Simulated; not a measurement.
# ClBr6YCs2, PBE0: a self-consistent calculation at fixed positions

Program: an electronic-structure code (development build), plane waves with its own PAW datasets. The cell is a known structure type with other elements put in, at an estimated volume. It was generated, and needn't be a real material.

## Input

Lengths are in Å, energies in eV and positions fractional. Keys for the starting density, mixing and convergence are left out.

```yaml
crystal:
  lattice:
    - [0.0, 5.673534, 5.673534]
    - [5.673534, 0.0, 5.673534]
    - [5.673534, 5.673534, 0.0]
  atoms:
    - { symbol: Cl, position: [0.5, 0.5, 0.5] }
    - { symbol: Br, position: [0.7554, 0.2446, 0.2446] }
    - { symbol: Br, position: [0.2446, 0.7554, 0.2446] }
    - { symbol: Br, position: [0.2446, 0.7554, 0.7554] }
    - { symbol: Br, position: [0.7554, 0.2446, 0.7554] }
    - { symbol: Br, position: [0.2446, 0.2446, 0.7554] }
    - { symbol: Br, position: [0.7554, 0.7554, 0.2446] }
    - { symbol: "Y", position: [0.0, 0.0, 0.0] }
    - { symbol: Cs, position: [0.25, 0.25, 0.25] }
    - { symbol: Cs, position: [0.75, 0.75, 0.75] }
kpoints:
  mp_grid: { grid: [2, 2, 2], shift: [0, 0, 0] }
magnetization:
  spin_polarized: false
scf:
  occupations: { method: fermi_dirac }
hamiltonian:
  pseudopotentials: { kind: paw }
  xc: pbe0
basis:
  ecutwfc: 420
```

## Result

The hybrid ran on the mesh above. Its free energy and density were then corrected to a 3×3×3 mesh, by adding the change that a PBE run showed between the two meshes.

- Free energy: -33003.1882 eV per cell, -3300.3188 eV per atom (its zero depends on the PAW datasets)
- Valence electrons: 78
- k-points at the start of the run: 3
- Spin: not polarised

Electrons near each atom are the smooth valence density's integral over a sphere (radii in Å: Cl 1.28, Br 1.40, Y 1.40, Cs 1.40). The spheres may overlap, only waves up to 11 Å⁻¹ are summed, and the values aren't ionic charges.

| Atom | Electrons |
|---|---|
| Cl 1 | 5.98 |
| Br 2 | 6.07 |
| Br 3 | 6.07 |
| Br 4 | 6.07 |
| Br 5 | 6.07 |
| Br 6 | 6.07 |
| Br 7 | 6.07 |
| Y 8 | 8.80 |
| Cs 9 | 6.67 |
| Cs 10 | 6.67 |

Long-wave Fourier components of the smooth valence density, as its integral over the cell times exp(-iG·r), in electrons:

| h k l | d, Å | Re | Im |
|---|---|---|---|
| 0 0 1 | 6.551 | 4.09 | 0.00 |
| 0 1 0 | 6.551 | 4.09 | 0.00 |
| 1 0 0 | 6.551 | 4.09 | 0.00 |
| 1 1 1 | 6.551 | 4.09 | 0.00 |
| 0 1 1 | 5.673 | 12.6 | 0.00 |
| 1 0 1 | 5.673 | 12.6 | 0.00 |
| 1 1 0 | 5.673 | 12.6 | 0.00 |
| 0 1 -1 | 4.012 | 12.1 | 0.00 |
| 1 0 -1 | 4.012 | 12.1 | 0.00 |
| 1 1 2 | 4.012 | 12.1 | 0.00 |
| 1 -1 0 | 4.012 | 12.1 | 0.00 |
| 1 2 1 | 4.012 | 12.1 | 0.00 |
| 2 1 1 | 4.012 | 12.1 | 0.00 |
| 0 1 2 | 3.421 | 1.60 | 0.00 |

This state isn't known to be the ground state.
